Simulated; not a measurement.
# ErCa15O16, r2SCAN: a self-consistent calculation at fixed positions

Program: an electronic-structure code (development build), plane waves with its own PAW datasets. The cell is a crystal's, with a point defect. It was generated, and needn't be a real material.

## Input

Lengths are in Å, energies in eV and positions fractional. Keys for the starting density, mixing and convergence are left out.

```yaml
crystal:
  lattice:
    - [-4.82458787, 4.82458787, 4.82458787]
    - [4.82458787, -4.82458787, 4.82458787]
    - [4.82458787, 4.82458787, -4.82458787]
  atoms:
    - { symbol: Er, position: [0.0, 0.0, 0.0], spin: 3.0 }
    - { symbol: Ca, position: [0.0, 0.25, 0.75] }
    - { symbol: Ca, position: [0.0, 0.5, 0.5] }
    - { symbol: Ca, position: [0.0, 0.75, 0.25] }
    - { symbol: Ca, position: [0.25, 0.0, 0.75] }
    - { symbol: Ca, position: [0.25, 0.25, 0.5] }
    - { symbol: Ca, position: [0.25, 0.5, 0.25] }
    - { symbol: Ca, position: [0.25, 0.75, 0.0] }
    - { symbol: Ca, position: [0.5, 0.0, 0.5] }
    - { symbol: Ca, position: [0.5, 0.25, 0.25] }
    - { symbol: Ca, position: [0.5, 0.5, 0.0] }
    - { symbol: Ca, position: [0.5, 0.75, 0.75] }
    - { symbol: Ca, position: [0.75, 0.0, 0.25] }
    - { symbol: Ca, position: [0.75, 0.25, 0.0] }
    - { symbol: Ca, position: [0.75, 0.5, 0.75] }
    - { symbol: Ca, position: [0.75, 0.75, 0.5] }
    - { symbol: O, position: [0.5, 0.5, 0.5] }
    - { symbol: O, position: [0.5, 0.75, 0.25] }
    - { symbol: O, position: [0.5, 0.0, 0.0] }
    - { symbol: O, position: [0.5, 0.25, 0.75] }
    - { symbol: O, position: [0.75, 0.5, 0.25] }
    - { symbol: O, position: [0.75, 0.75, 0.0] }
    - { symbol: O, position: [0.75, 0.0, 0.75] }
    - { symbol: O, position: [0.75, 0.25, 0.5] }
    - { symbol: O, position: [0.0, 0.5, 0.0] }
    - { symbol: O, position: [0.0, 0.75, 0.75] }
    - { symbol: O, position: [0.0, 0.0, 0.5] }
    - { symbol: O, position: [0.0, 0.25, 0.25] }
    - { symbol: O, position: [0.25, 0.5, 0.75] }
    - { symbol: O, position: [0.25, 0.75, 0.5] }
    - { symbol: O, position: [0.25, 0.0, 0.25] }
    - { symbol: O, position: [0.25, 0.25, 0.0] }
kpoints:
  mp_grid: { grid: [3, 3, 3], shift: [0.0, 0.0, 0.0] }
magnetization:
  spin_polarized: true
scf:
  occupations: { method: fermi_dirac, width: 0.0769 }
hamiltonian:
  pseudopotentials: { kind: paw }
  xc: r2scan
basis:
  ecutwfc: 500
total_charge: 1
```

## Result

- Free energy: -48594.2964 eV per cell, -1518.5718 eV per atom (its zero depends on the PAW datasets)
- Energy extrapolated to zero smearing: -48594.2964 eV per cell
- Valence electrons: 267
- k-points at the start of the run: 14 (the crystal's symmetry wasn't imposed)
- Spin: collinear

Electrons near each atom are the smooth valence density's integral over a sphere (radii in Å: Er 1.40, Ca 1.40, O 0.95). The spheres may overlap, only waves up to 11 Å⁻¹ are summed, and the values aren't ionic charges. The spin moments are the program's own, from other spheres that don't overlap.

| Atom | Electrons | Spin moment, μB |
|---|---|---|
| Er 1 | 19.79 | 2.96 |
| Ca 2 | 8.61 | 0.00 |
| Ca 3 | 8.60 | 0.00 |
| Ca 4 | 8.61 | 0.00 |
| Ca 5 | 8.61 | 0.00 |
| Ca 6 | 8.61 | 0.00 |
| Ca 7 | 8.61 | 0.00 |
| Ca 8 | 8.61 | 0.00 |
| Ca 9 | 8.60 | 0.00 |
| Ca 10 | 8.61 | 0.00 |
| Ca 11 | 8.60 | 0.00 |
| Ca 12 | 8.61 | 0.00 |
| Ca 13 | 8.61 | 0.00 |
| Ca 14 | 8.61 | 0.00 |
| Ca 15 | 8.61 | 0.00 |
| Ca 16 | 8.61 | 0.00 |
| O 17 | 5.69 | 0.00 |
| O 18 | 5.69 | 0.00 |
| O 19 | 5.69 | 0.00 |
| O 20 | 5.69 | 0.00 |
| O 21 | 5.69 | 0.00 |
| O 22 | 5.69 | 0.00 |
| O 23 | 5.69 | 0.00 |
| O 24 | 5.69 | 0.00 |
| O 25 | 5.69 | 0.00 |
| O 26 | 5.69 | 0.00 |
| O 27 | 5.69 | 0.00 |
| O 28 | 5.69 | 0.00 |
| O 29 | 5.69 | 0.00 |
| O 30 | 5.69 | 0.00 |
| O 31 | 5.69 | 0.00 |
| O 32 | 5.69 | 0.00 |

Long-wave Fourier components of the smooth valence density, as its integral over the cell times exp(-iG·r), in electrons:

| h k l | d, Å | Re | Im |
|---|---|---|---|
| 0 1 -1 | 6.823 | 11.0 | 0.00 |
| 1 0 0 | 6.823 | 11.0 | 0.00 |
| 0 0 1 | 6.823 | 11.0 | 0.00 |
| 0 1 0 | 6.823 | 11.0 | 0.00 |
| 1 0 -1 | 6.823 | 11.0 | 0.00 |
| 1 -1 0 | 6.823 | 11.0 | 0.00 |
| 1 1 -1 | 4.825 | 10.3 | 0.00 |
| 1 -1 1 | 4.825 | 10.3 | 0.00 |
| 1 -1 -1 | 4.825 | 10.3 | 0.00 |
| 1 1 0 | 3.939 | 9.85 | 0.00 |
| 0 1 -2 | 3.939 | 9.85 | 0.00 |
| 1 0 1 | 3.939 | 9.86 | 0.00 |
| 1 1 -2 | 3.939 | 9.85 | 0.00 |
| 2 0 -1 | 3.939 | 9.86 | 0.00 |

This state isn't known to be the ground state. An open f shell has many self-consistent states, and a run often ends in a higher one.
